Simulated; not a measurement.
# Mo6Ga2, r2SCAN: a self-consistent calculation at fixed positions

Program: an electronic-structure code (development build), plane waves with its own PAW datasets. The cell is a known structure type with other elements put in, at an estimated volume. It was generated, and needn't be a real material.

## Input

Lengths are in Å, energies in eV and positions fractional. Keys for the starting density, mixing and convergence are left out.

```yaml
crystal:
  lattice:
    - [4.88735816, 0.0, 0.0]
    - [0.0, 4.88735816, 0.0]
    - [0.0, 0.0, 4.88735816]
  atoms:
    - { symbol: Mo, position: [0.25, 0.0, 0.5] }
    - { symbol: Mo, position: [0.5, 0.75, 0.0] }
    - { symbol: Mo, position: [0.75, 0.0, 0.5] }
    - { symbol: Mo, position: [0.5, 0.25, 0.0] }
    - { symbol: Mo, position: [0.0, 0.5, 0.75] }
    - { symbol: Mo, position: [0.0, 0.5, 0.25] }
    - { symbol: Ga, position: [0.0, 0.0, 0.0] }
    - { symbol: Ga, position: [0.5, 0.5, 0.5] }
kpoints:
  mp_grid: { grid: [4, 4, 4], shift: [0.5, 0.5, 0.5] }
magnetization:
  spin_polarized: false
scf:
  occupations: { method: fermi_dirac }
  lower_state_search: "off"
hamiltonian:
  pseudopotentials: { kind: paw }
  xc: r2scan
basis:
  ecutwfc: 500
```

## Result

- Free energy: -37387.7715 eV per cell, -4673.4714 eV per atom (its zero depends on the PAW datasets)
- Energy extrapolated to zero smearing: -37387.7376 eV per cell
- Valence electrons: 110
- k-points at the start of the run: 4
- Spin: not polarised

Electrons near each atom are the smooth valence density's integral over a sphere (radii in Å: Mo 1.40, Ga 1.40). The spheres may overlap, only waves up to 11 Å⁻¹ are summed, and the values aren't ionic charges.

| Atom | Electrons |
|---|---|
| Mo 1 | 13.02 |
| Mo 2 | 13.02 |
| Mo 3 | 13.02 |
| Mo 4 | 13.02 |
| Mo 5 | 13.02 |
| Mo 6 | 13.02 |
| Ga 7 | 12.63 |
| Ga 8 | 12.63 |

Long-wave Fourier components of the smooth valence density, as its integral over the cell times exp(-iG·r), in electrons:

| h k l | d, Å | Re | Im |
|---|---|---|---|
| 0 1 1 | 3.456 | 1.91 | 0.00 |
| 0 1 -1 | 3.456 | 1.91 | 0.00 |
| 1 0 1 | 3.456 | 1.91 | 0.00 |
| 1 0 -1 | 3.456 | 1.91 | 0.00 |
| 1 1 0 | 3.456 | 1.91 | 0.00 |
| 1 -1 0 | 3.456 | 1.91 | 0.00 |
| 0 0 2 | 2.444 | 28.1 | 0.00 |
| 0 2 0 | 2.444 | 28.1 | 0.00 |
| 2 0 0 | 2.444 | 28.1 | 0.00 |
| 0 1 2 | 2.186 | 20.1 | 0.00 |
| 0 1 -2 | 2.186 | 20.1 | 0.00 |
| 0 2 1 | 2.186 | -20.1 | 0.00 |
| 0 2 -1 | 2.186 | -20.1 | 0.00 |
| 1 0 2 | 2.186 | -20.1 | 0.00 |

This state isn't known to be the ground state.
